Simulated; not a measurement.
# Ag2Cr4Se8, PBE: a self-consistent calculation at fixed positions

Program: an electronic-structure code (development build), plane waves with its own PAW datasets. The cell is a known structure type with other elements put in, at an estimated volume. It was generated, and needn't be a real material.

## Input

Lengths are in Å, energies in eV and positions fractional. Keys for the starting density, mixing and convergence are left out.

```yaml
crystal:
  lattice:
    - [0.0, 5.291676, 5.291676]
    - [5.291676, 0.0, 5.291676]
    - [5.291676, 5.291676, 0.0]
  atoms:
    - { symbol: Ag, position: [0.125, 0.125, 0.125] }
    - { symbol: Ag, position: [0.875, 0.875, 0.875] }
    - { symbol: Cr, position: [0.5, 0.5, 0.5] }
    - { symbol: Cr, position: [0.0, 0.5, 0.5] }
    - { symbol: Cr, position: [0.5, 0.5, 0.0] }
    - { symbol: Cr, position: [0.5, 0.0, 0.5] }
    - { symbol: Se, position: [0.2642, 0.2642, 0.2642] }
    - { symbol: Se, position: [0.2926, 0.7358, 0.7358] }
    - { symbol: Se, position: [0.2642, 0.2642, 0.7074] }
    - { symbol: Se, position: [0.7358, 0.2926, 0.7358] }
    - { symbol: Se, position: [0.7074, 0.2642, 0.2642] }
    - { symbol: Se, position: [0.7358, 0.7358, 0.7358] }
    - { symbol: Se, position: [0.2642, 0.7074, 0.2642] }
    - { symbol: Se, position: [0.7358, 0.7358, 0.2926] }
kpoints:
  mp_grid: { grid: [3, 3, 3], shift: [0.0, 0.0, 0.0] }
magnetization:
  spin_polarized: false
scf:
  occupations: { method: fermi_dirac, width: 0.0144 }
  lower_state_search: "off"
hamiltonian:
  pseudopotentials: { kind: paw }
  xc: pbe
basis:
  ecutwfc: 420
```

## Result

- Free energy: -72445.8852 eV per cell, -5174.7061 eV per atom (its zero depends on the PAW datasets)
- Energy extrapolated to zero smearing: -72445.8640 eV per cell
- Valence electrons: 222
- k-points at the start of the run: 4
- Spin: not polarised

Electrons near each atom are the smooth valence density's integral over a sphere (radii in Å: Ag 1.40, Cr 1.40, Se 1.40). The spheres may overlap, only waves up to 11 Å⁻¹ are summed, and the values aren't ionic charges.

| Atom | Electrons |
|---|---|
| Ag 1 | 18.13 |
| Ag 2 | 18.13 |
| Cr 3 | 13.42 |
| Cr 4 | 13.42 |
| Cr 5 | 13.42 |
| Cr 6 | 13.42 |
| Se 7 | 15.12 |
| Se 8 | 15.12 |
| Se 9 | 15.12 |
| Se 10 | 15.12 |
| Se 11 | 15.12 |
| Se 12 | 15.12 |
| Se 13 | 15.12 |
| Se 14 | 15.12 |

Long-wave Fourier components of the smooth valence density, as its integral over the cell times exp(-iG·r), in electrons:

| h k l | d, Å | Re | Im |
|---|---|---|---|
| 1 1 1 | 6.110 | 16.2 | 0.00 |
| 0 0 1 | 6.110 | -16.2 | 0.00 |
| 0 1 0 | 6.110 | -16.2 | 0.00 |
| 1 0 0 | 6.110 | -16.2 | 0.00 |
| 1 1 2 | 3.742 | -31.8 | 0.00 |
| 1 -1 0 | 3.742 | 31.8 | 0.00 |
| 0 1 -1 | 3.742 | 31.8 | 0.00 |
| 1 0 -1 | 3.742 | 31.8 | 0.00 |
| 1 2 1 | 3.742 | -31.8 | 0.00 |
| 2 1 1 | 3.742 | -31.8 | 0.00 |
| 0 2 1 | 3.191 | -33.8 | 0.00 |
| 1 2 2 | 3.191 | -33.8 | 0.00 |
| 1 -1 1 | 3.191 | 33.8 | 0.00 |
| 1 -1 -1 | 3.191 | 33.8 | 0.00 |

This state isn't known to be the ground state.
